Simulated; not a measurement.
# Mo4Se8Ga, r2SCAN: a self-consistent calculation at fixed positions

Program: an electronic-structure code (development build), plane waves with its own PAW datasets. The cell matches entry 4003991 of the Crystallography Open Database, at 1.038 times its volume per atom.

## Input

Lengths are in Å, energies in eV and positions fractional. Keys for the starting density, mixing and convergence are left out.

```yaml
crystal:
  lattice:
    - [3.65580209, 2.11067211, 5.88686329]
    - [-3.65580209, 2.11067211, 5.88686329]
    - [0.0, -4.22135435, 5.88686329]
  atoms:
    - { symbol: Mo, position: [0.4018, 0.4018, 0.4018] }
    - { symbol: Mo, position: [0.3974, 0.8061, 0.3974] }
    - { symbol: Mo, position: [0.3974, 0.3974, 0.8061] }
    - { symbol: Mo, position: [0.8061, 0.3974, 0.3974] }
    - { symbol: Se, position: [0.6355, 0.6355, 0.6355] }
    - { symbol: Se, position: [0.639, 0.0904, 0.639] }
    - { symbol: Se, position: [0.639, 0.639, 0.0904] }
    - { symbol: Se, position: [0.0904, 0.639, 0.639] }
    - { symbol: Se, position: [0.1366, 0.1366, 0.1366] }
    - { symbol: Se, position: [0.1384, 0.5905, 0.1384] }
    - { symbol: Se, position: [0.1384, 0.1384, 0.5905] }
    - { symbol: Se, position: [0.5905, 0.1384, 0.1384] }
    - { symbol: Ga, position: [0.0, 0.0, 0.0] }
kpoints:
  mp_grid: { grid: [3, 3, 3], shift: [0.5, 0.5, 0.5] }
magnetization:
  spin_polarized: false
scf:
  occupations: { method: gaussian, width: 0.0191 }
  lower_state_search: "off"
hamiltonian:
  pseudopotentials: { kind: paw }
  xc: r2scan
basis:
  ecutwfc: 500
```

## Result

- Free energy: -67494.5423 eV per cell, -5191.8879 eV per atom (its zero depends on the PAW datasets)
- Energy extrapolated to zero smearing: -67494.5402 eV per cell
- Valence electrons: 197
- k-points at the start of the run: 6
- Spin: not polarised

Electrons near each atom are the smooth valence density's integral over a sphere (radii in Å: Mo 1.40, Se 1.40, Ga 1.40). The spheres may overlap, only waves up to 11 Å⁻¹ are summed, and the values aren't ionic charges.

| Atom | Electrons |
|---|---|
| Mo 1 | 12.67 |
| Mo 2 | 12.68 |
| Mo 3 | 12.68 |
| Mo 4 | 12.68 |
| Se 5 | 15.23 |
| Se 6 | 15.23 |
| Se 7 | 15.23 |
| Se 8 | 15.23 |
| Se 9 | 15.16 |
| Se 10 | 15.14 |
| Se 11 | 15.14 |
| Se 12 | 15.14 |
| Ga 13 | 12.15 |

Long-wave Fourier components of the smooth valence density, as its integral over the cell times exp(-iG·r), in electrons:

| h k l | d, Å | Re | Im |
|---|---|---|---|
| 1 0 0 | 5.960 | -12.9 | -9.89 |
| 0 0 1 | 5.960 | -12.9 | -9.89 |
| 0 1 0 | 5.960 | -12.9 | -9.89 |
| 1 1 1 | 5.887 | -14.1 | 9.99 |
| 1 0 1 | 5.146 | 8.73 | 0.08 |
| 0 1 1 | 5.146 | 8.73 | 0.08 |
| 1 1 0 | 5.146 | 8.73 | 0.08 |
| 1 -1 0 | 3.656 | 15.0 | 0.00 |
| 0 1 -1 | 3.656 | 15.0 | 0.00 |
| 1 0 -1 | 3.656 | 15.0 | 0.00 |
| 1 1 2 | 3.622 | 15.1 | -0.77 |
| 2 1 1 | 3.622 | 15.1 | -0.77 |
| 1 2 1 | 3.622 | 15.1 | -0.77 |
| 1 -1 1 | 3.116 | 15.9 | 10.9 |

This state isn't known to be the ground state.
